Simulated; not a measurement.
# O4Se4TiGd4, PBE: a self-consistent calculation at fixed positions

Program: an electronic-structure code (development build), plane waves with its own PAW datasets. The cell is strained, with displaced atoms. It was generated, and needn't be a real material.

## Input

Lengths are in Å, energies in eV and positions fractional. Keys for the starting density, mixing and convergence are left out.

```yaml
crystal:
  lattice:
    - [0.008149, 3.747572, 0.004794]
    - [7.977543, -1.856682, -0.032531]
    - [-3.422531, 1.855454, -8.688988]
  atoms:
    - { symbol: O, position: [0.314036, 0.042693, 0.399275] }
    - { symbol: O, position: [0.705278, 0.960652, 0.595595] }
    - { symbol: Se, position: [0.614947, 0.228943, 0.988607] }
    - { symbol: Se, position: [0.405252, 0.769121, 0.012613] }
    - { symbol: Se, position: [0.097644, 0.59639, 0.373726] }
    - { symbol: Se, position: [0.856605, 0.388682, 0.624399] }
    - { symbol: Ti, position: [0.000792, 0.9914, 0.000552] }
    - { symbol: Gd, position: [0.468422, 0.272482, 0.319287] }
    - { symbol: Gd, position: [0.500715, 0.723102, 0.661052] }
    - { symbol: O, position: [0.928081, 0.114577, 0.210461] }
    - { symbol: O, position: [0.0607, 0.891453, 0.790372] }
    - { symbol: Gd, position: [0.795343, 0.87527, 0.32433] }
    - { symbol: Gd, position: [0.216422, 0.128157, 0.677934] }
kpoints:
  mp_grid: { grid: [5, 3, 2], shift: [0.0, 0.0, 0.0] }
magnetization:
  spin_polarized: false
scf:
  occupations: { method: fermi_dirac }
  lower_state_search: "off"
hamiltonian:
  pseudopotentials: { kind: paw }
  xc: pbe
basis:
  ecutwfc: 420
```

## Result

- Free energy: -63968.5002 eV per cell, -4920.6539 eV per atom (its zero depends on the PAW datasets)
- Energy extrapolated to zero smearing: -63966.9146 eV per cell
- Valence electrons: 172
- k-points at the start of the run: 16
- Spin: not polarised

Electrons near each atom are the smooth valence density's integral over a sphere (radii in Å: O 0.95, Se 1.40, Ti 1.40, Gd 1.40). The spheres may overlap, only waves up to 11 Å⁻¹ are summed, and the values aren't ionic charges.

| Atom | Electrons |
|---|---|
| O 1 | 5.70 |
| O 2 | 5.71 |
| Se 3 | 15.02 |
| Se 4 | 15.04 |
| Se 5 | 15.04 |
| Se 6 | 15.02 |
| Ti 7 | 11.61 |
| Gd 8 | 15.91 |
| Gd 9 | 15.88 |
| O 10 | 5.75 |
| O 11 | 5.74 |
| Gd 12 | 15.87 |
| Gd 13 | 15.86 |

Long-wave Fourier components of the smooth valence density, as its integral over the cell times exp(-iG·r), in electrons:

| h k l | d, Å | Re | Im |
|---|---|---|---|
| 0 0 1 | 8.704 | -17.1 | -1.31 |
| 0 1 0 | 7.436 | 28.3 | -1.13 |
| 0 1 -1 | 7.061 | 17.7 | -0.49 |
| 0 1 1 | 4.850 | 13.9 | 0.09 |
| 0 1 -2 | 4.544 | 5.61 | 3.38 |
| 0 0 2 | 4.352 | -1.46 | -1.67 |
| 0 2 -1 | 3.982 | -15.8 | 1.65 |
| 0 2 0 | 3.718 | -22.4 | 0.33 |
| 1 0 0 | 3.627 | -5.76 | 1.71 |
| 1 -1 1 | 3.618 | -5.74 | -0.17 |
| 0 2 -2 | 3.530 | -0.18 | -3.39 |
| 1 0 1 | 3.496 | -5.37 | -1.33 |
| 1 -1 0 | 3.495 | -2.85 | -1.38 |
| 0 1 2 | 3.273 | -5.96 | 3.27 |

This state isn't known to be the ground state.
